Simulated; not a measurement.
# In5CoHo, PBE +U: a self-consistent calculation at fixed positions

Program: an electronic-structure code (development build), plane waves with its own PAW datasets. The cell is strained, with displaced atoms. It was generated, and needn't be a real material.

## Input

Lengths are in Å, energies in eV and positions fractional. Keys for the starting density, mixing and convergence are left out.

```yaml
crystal:
  lattice:
    - [4.440106, -0.02611, 0.001558]
    - [-0.02611, 4.44643, 0.014561]
    - [0.002539, 0.023732, 7.266175]
  atoms:
    - { symbol: In, position: [0.008106, 0.46344, 0.299261] }
    - { symbol: In, position: [0.504072, 0.983319, 0.306146] }
    - { symbol: In, position: [0.993588, 0.515138, 0.70143] }
    - { symbol: In, position: [0.484789, 0.005304, 0.683728] }
    - { symbol: Co, position: [0.011881, 0.01731, 0.496374], spin: 3.0 }
    - { symbol: In, position: [0.484244, 0.507069, 0.013679] }
    - { symbol: Ho, position: [0.989481, 0.001783, 0.020284], spin: 4.0 }
kpoints:
  mp_grid: { grid: [4, 4, 3], shift: [0.5, 0.0, 0.0] }
magnetization:
  spin_polarized: true
scf:
  occupations: { method: gaussian, width: 0.0491 }
hamiltonian:
  pseudopotentials: { kind: paw }
  xc: pbe
  hubbard:
    projectors: all-electron-ortho-atomic
    sites: [{ species: Ho, l: f, u_eff: 5.16 }]
basis:
  ecutwfc: 420
```

## Result

- Free energy: -44434.8746 eV per cell, -6347.8392 eV per atom (its zero depends on the PAW datasets)
- Energy extrapolated to zero smearing: -44434.8713 eV per cell
- Valence electrons: 103
- k-points at the start of the run: 24
- Spin: collinear
- Total spin moment of the cell: about 4.1 μB

Electrons near each atom are the smooth valence density's integral over a sphere (radii in Å: In 1.40, Co 1.39, Ho 1.40). The spheres may overlap, only waves up to 11 Å⁻¹ are summed, and the values aren't ionic charges. The spin moments are the program's own, from other spheres that don't overlap.

| Atom | Electrons | Spin moment, μB |
|---|---|---|
| In 1 | 11.69 | 0.00 |
| In 2 | 11.71 | 0.00 |
| In 3 | 11.58 | 0.00 |
| In 4 | 11.62 | 0.00 |
| Co 5 | 16.88 | 0.06 |
| In 6 | 11.62 | -0.01 |
| Ho 7 | 18.94 | 4.03 |

Eigenvalues of the Hubbard occupation matrices (spin up; spin down):

- Ho 7 4f: 1.00 1.00 1.00 1.00 1.00 1.00 1.00; 0.01 0.01 0.01 0.01 1.00 1.00 1.00

Long-wave Fourier components of the smooth valence density, as its integral over the cell times exp(-iG·r), in electrons:

| h k l | d, Å | Re | Im |
|---|---|---|---|
| 0 0 1 | 7.266 | -1.32 | -4.07 |
| 0 1 0 | 4.446 | 21.7 | -1.97 |
| 1 0 0 | 4.440 | 21.6 | -1.77 |
| 0 1 1 | 3.804 | -10.7 | 0.03 |
| 1 0 1 | 3.790 | -6.16 | 0.22 |
| 1 0 -1 | 3.787 | -6.67 | 2.74 |
| 0 1 -1 | 3.781 | -7.39 | 3.83 |
| 0 0 2 | 3.633 | 10.2 | -5.45 |
| 1 -1 0 | 3.160 | 3.47 | 3.78 |
| 1 1 0 | 3.123 | 3.04 | -3.26 |
| 1 -1 -1 | 2.902 | 12.6 | 3.96 |
| 1 -1 1 | 2.894 | 22.3 | -1.26 |
| 1 1 1 | 2.875 | 16.0 | 1.55 |
| 1 1 -1 | 2.864 | 19.3 | 6.51 |

This state isn't known to be the ground state. An open f shell has many self-consistent states, and a run often ends in a higher one.
